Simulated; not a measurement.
# B3BiO6, PBE: a self-consistent calculation at fixed positions

Program: an electronic-structure code (development build), plane waves with its own PAW datasets. The cell matches entry 2018871 of the Crystallography Open Database, at 0.997 times its volume per atom.

## Input

Lengths are in Å, energies in eV and positions fractional. Keys for the starting density, mixing and convergence are left out.

```yaml
crystal:
  lattice:
    - [3.554054, 2.493731, 0.0]
    - [3.554054, -2.493731, 0.0]
    - [1.750377, 0.0, -6.260699]
  atoms:
    - { symbol: B, position: [0.709, 0.291, 0.5] }
    - { symbol: B, position: [0.308, 0.196, 0.306] }
    - { symbol: B, position: [0.804, 0.692, 0.694] }
    - { symbol: Bi, position: [0.0, 0.0, 0.0] }
    - { symbol: O, position: [0.395, 0.313, 0.451] }
    - { symbol: O, position: [0.687, 0.605, 0.549] }
    - { symbol: O, position: [0.498, 0.086, 0.124] }
    - { symbol: O, position: [0.914, 0.502, 0.876] }
    - { symbol: O, position: [0.793, 0.023, 0.684] }
    - { symbol: O, position: [0.977, 0.207, 0.316] }
kpoints:
  mp_grid: { grid: [5, 5, 3], shift: [0.5, 0.5, 0.0] }
magnetization:
  spin_polarized: false
scf:
  occupations: { method: fermi_dirac, width: 0.0373 }
  lower_state_search: "off"
hamiltonian:
  pseudopotentials: { kind: paw }
  xc: pbe
basis:
  ecutwfc: 420
```

## Result

- Free energy: -16275.3472 eV per cell, -1627.5347 eV per atom (its zero depends on the PAW datasets)
- Energy extrapolated to zero smearing: -16275.3472 eV per cell
- Valence electrons: 60
- k-points at the start of the run: 24
- Spin: not polarised

Electrons near each atom are the smooth valence density's integral over a sphere (radii in Å: B 1.15, Bi 1.40, O 0.95). The spheres may overlap, only waves up to 11 Å⁻¹ are summed, and the values aren't ionic charges.

| Atom | Electrons |
|---|---|
| B 1 | 5.16 |
| B 2 | 5.41 |
| B 3 | 5.41 |
| Bi 4 | 12.77 |
| O 5 | 6.05 |
| O 6 | 6.05 |
| O 7 | 5.91 |
| O 8 | 5.91 |
| O 9 | 5.98 |
| O 10 | 5.98 |

Long-wave Fourier components of the smooth valence density, as its integral over the cell times exp(-iG·r), in electrons:

| h k l | d, Å | Re | Im |
|---|---|---|---|
| 0 0 1 | 6.261 | 1.17 | 0.00 |
| 0 1 0 | 4.031 | 9.14 | -11.5 |
| 1 0 0 | 4.031 | 9.14 | 11.5 |
| 0 1 1 | 3.664 | 1.71 | -1.47 |
| 1 0 1 | 3.664 | 1.71 | 1.47 |
| 1 1 0 | 3.423 | 0.35 | 0.00 |
| 1 1 1 | 3.415 | 1.51 | 0.00 |
| 0 1 -1 | 3.168 | 20.6 | 7.48 |
| 1 0 -1 | 3.168 | 20.6 | -7.48 |
| 0 0 2 | 3.130 | 9.00 | 0.00 |
| 1 1 -1 | 2.712 | 3.90 | 0.00 |
| 1 1 2 | 2.700 | 10.3 | 0.00 |
| 0 1 2 | 2.687 | 4.35 | -7.36 |
| 1 0 2 | 2.687 | 4.35 | 7.36 |

This state isn't known to be the ground state.
